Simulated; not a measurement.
# O6Co2Sr4Cl2, a composed functional: a self-consistent calculation at fixed positions

Program: an electronic-structure code (development build), plane waves with its own PAW datasets. The cell is a slab in vacuum. It was generated, and needn't be a real material.

## Input

Lengths are in Å, energies in eV and positions fractional. Keys for the starting density, mixing and convergence are left out.

```yaml
crystal:
  lattice:
    - [3.84944, 0.0, 0.0]
    - [0.079064, 3.81669, 0.0]
    - [0.0, 0.0, 28.97151692]
  atoms:
    - { symbol: O, position: [0.245734, 0.246813, 0.29339161] }
    - { symbol: O, position: [0.713937, 0.684964, 0.70660839] }
    - { symbol: Co, position: [0.246983, 0.214475, 0.35972216] }
    - { symbol: Co, position: [0.701872, 0.719892, 0.64074695] }
    - { symbol: Sr, position: [0.739482, 0.716608, 0.42505357] }
    - { symbol: Sr, position: [0.185903, 0.223161, 0.57548555] }
    - { symbol: Sr, position: [0.734967, 0.715005, 0.31166433] }
    - { symbol: Sr, position: [0.198215, 0.157141, 0.69835071] }
    - { symbol: Cl, position: [0.165937, 0.208041, 0.46684382] }
    - { symbol: Cl, position: [0.71129, 0.647771, 0.54229845] }
    - { symbol: O, position: [0.18782, 0.751429, 0.37377831] }
    - { symbol: O, position: [0.702436, 0.245112, 0.37520656] }
    - { symbol: O, position: [0.7079, 0.222544, 0.63318749] }
    - { symbol: O, position: [0.216692, 0.672699, 0.63260201] }
kpoints:
  mp_grid: { grid: [5, 5, 1], shift: [0.0, 0.0, 0.0] }
magnetization:
  spin_polarized: false
scf:
  occupations: { method: fermi_dirac }
  lower_state_search: "off"
hamiltonian:
  pseudopotentials: { kind: paw }
  xc: { exchange: r2scan, correlation: pbesol }
efield:
  axis: 3
  dipole_correction: true
basis:
  ecutwfc: 500
```

## Result

- Free energy: -30127.6397 eV per cell, -2151.9743 eV per atom (its zero depends on the PAW datasets)
- Energy extrapolated to zero smearing: -30127.6187 eV per cell
- Valence electrons: 124
- k-points at the start of the run: 13
- Spin: not polarised

Electrons near each atom are the smooth valence density's integral over a sphere (radii in Å: O 0.95, Co 1.39, Sr 1.40, Cl 1.28). The spheres may overlap, only waves up to 11 Å⁻¹ are summed, and the values aren't ionic charges.

| Atom | Electrons |
|---|---|
| O 1 | 5.60 |
| O 2 | 5.63 |
| Co 3 | 17.44 |
| Co 4 | 17.38 |
| Sr 5 | 8.24 |
| Sr 6 | 8.18 |
| Sr 7 | 8.08 |
| Sr 8 | 8.04 |
| Cl 9 | 6.34 |
| Cl 10 | 6.37 |
| O 11 | 5.79 |
| O 12 | 5.79 |
| O 13 | 5.76 |
| O 14 | 5.75 |

Long-wave Fourier components of the smooth valence density, as its integral over the cell times exp(-iG·r), in electrons:

| h k l | d, Å | Re | Im |
|---|---|---|---|
| 0 0 1 | 28.971 | -79.3 | 1.06 |
| 0 0 2 | 14.486 | -9.07 | 0.19 |
| 0 0 3 | 9.657 | 58.6 | -1.98 |
| 0 0 4 | 7.243 | -42.7 | 1.30 |
| 0 0 5 | 5.794 | 3.10 | 1.18 |
| 0 0 6 | 4.829 | 16.1 | -2.20 |
| 0 0 7 | 4.139 | -14.3 | 1.08 |
| 1 0 0 | 3.849 | -0.19 | 0.58 |
| 0 1 0 | 3.817 | -2.66 | -0.86 |
| 1 0 1 | 3.815 | -17.4 | -3.29 |
| 1 0 -1 | 3.815 | 15.9 | 1.49 |
| 0 1 1 | 3.784 | -14.3 | -2.72 |
| 0 1 -1 | 3.784 | 18.8 | 4.13 |
| 1 0 2 | 3.720 | 21.3 | 4.37 |

This state isn't known to be the ground state.
